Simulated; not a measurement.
# Tm4Be2Si2F7, a composed functional: a self-consistent calculation at fixed positions

Program: an electronic-structure code (development build), plane waves with its own PAW datasets. The cell is a crystal's, with a point defect. It was generated, and needn't be a real material.

## Input

Lengths are in Å, energies in eV and positions fractional. Keys for the starting density, mixing and convergence are left out.

```yaml
crystal:
  lattice:
    - [5.532013, -0.158889, -0.055863]
    - [-0.168056, 5.698799, 0.054624]
    - [-0.114908, 0.068843, 7.235899]
  atoms:
    - { symbol: Tm, position: [0.01133, 0.150821, 0.576342] }
    - { symbol: Tm, position: [0.519881, 0.842854, 0.049525] }
    - { symbol: Tm, position: [0.482044, 0.307159, 0.765157] }
    - { symbol: Tm, position: [0.983634, 0.6643, 0.236862] }
    - { symbol: Be, position: [0.515752, 0.338768, 0.232864] }
    - { symbol: Be, position: [0.02047, 0.698992, 0.759787] }
    - { symbol: Si, position: [0.948911, 0.185789, 0.006446] }
    - { symbol: Si, position: [0.484803, 0.818635, 0.515193] }
    - { symbol: F, position: [0.338272, 0.154523, 0.03286] }
    - { symbol: F, position: [0.441954, 0.152149, 0.455244] }
    - { symbol: F, position: [0.929064, 0.830493, 0.967861] }
    - { symbol: F, position: [0.397167, 0.650735, 0.268148] }
    - { symbol: F, position: [0.919025, 0.370762, 0.744603] }
    - { symbol: F, position: [0.849771, 0.353192, 0.202069] }
    - { symbol: F, position: [0.339599, 0.649656, 0.685436] }
kpoints:
  mp_grid: { grid: [3, 3, 3], shift: [0.0, 0.0, 0.5] }
magnetization:
  spin_polarized: false
scf:
  occupations: { method: fermi_dirac }
  lower_state_search: standard
hamiltonian:
  pseudopotentials: { kind: paw }
  xc: { exchange: r2scan, correlation: pbe }
basis:
  ecutwfc: 500
```

## Result

- Free energy: -58807.7302 eV per cell, -3920.5153 eV per atom (its zero depends on the PAW datasets)
- Energy extrapolated to zero smearing: -58807.2430 eV per cell
- Valence electrons: 153
- k-points at the start of the run: 14
- Spin: not polarised

Electrons near each atom are the smooth valence density's integral over a sphere (radii in Å: Tm 1.40, Be 1.31, Si 1.40, F 0.96). The spheres may overlap, only waves up to 11 Å⁻¹ are summed, and the values aren't ionic charges.

| Atom | Electrons |
|---|---|
| Tm 1 | 21.31 |
| Tm 2 | 21.25 |
| Tm 3 | 21.02 |
| Tm 4 | 21.32 |
| Be 5 | 1.68 |
| Be 6 | 1.85 |
| Si 7 | 3.62 |
| Si 8 | 3.83 |
| F 9 | 6.82 |
| F 10 | 6.77 |
| F 11 | 6.83 |
| F 12 | 6.85 |
| F 13 | 6.89 |
| F 14 | 6.91 |
| F 15 | 6.87 |

Long-wave Fourier components of the smooth valence density, as its integral over the cell times exp(-iG·r), in electrons:

| h k l | d, Å | Re | Im |
|---|---|---|---|
| 0 0 1 | 7.234 | 10.4 | 1.47 |
| 0 1 0 | 5.691 | 1.48 | -5.22 |
| 1 0 0 | 5.523 | -2.67 | -4.31 |
| 0 1 1 | 4.512 | 42.7 | 29.0 |
| 1 0 -1 | 4.444 | -26.4 | 21.8 |
| 0 1 -1 | 4.434 | -38.0 | 21.4 |
| 1 0 1 | 4.338 | -13.7 | -6.31 |
| 1 -1 0 | 4.083 | -4.75 | -1.91 |
| 1 1 0 | 3.854 | -6.40 | -2.38 |
| 0 0 2 | 3.617 | -12.8 | -28.3 |
| 1 -1 -1 | 3.605 | -3.91 | -26.3 |
| 1 -1 1 | 3.509 | -13.0 | 15.5 |
| 1 1 -1 | 3.409 | -18.0 | -15.8 |
| 1 1 1 | 3.394 | -22.5 | 25.0 |

This state isn't known to be the ground state.
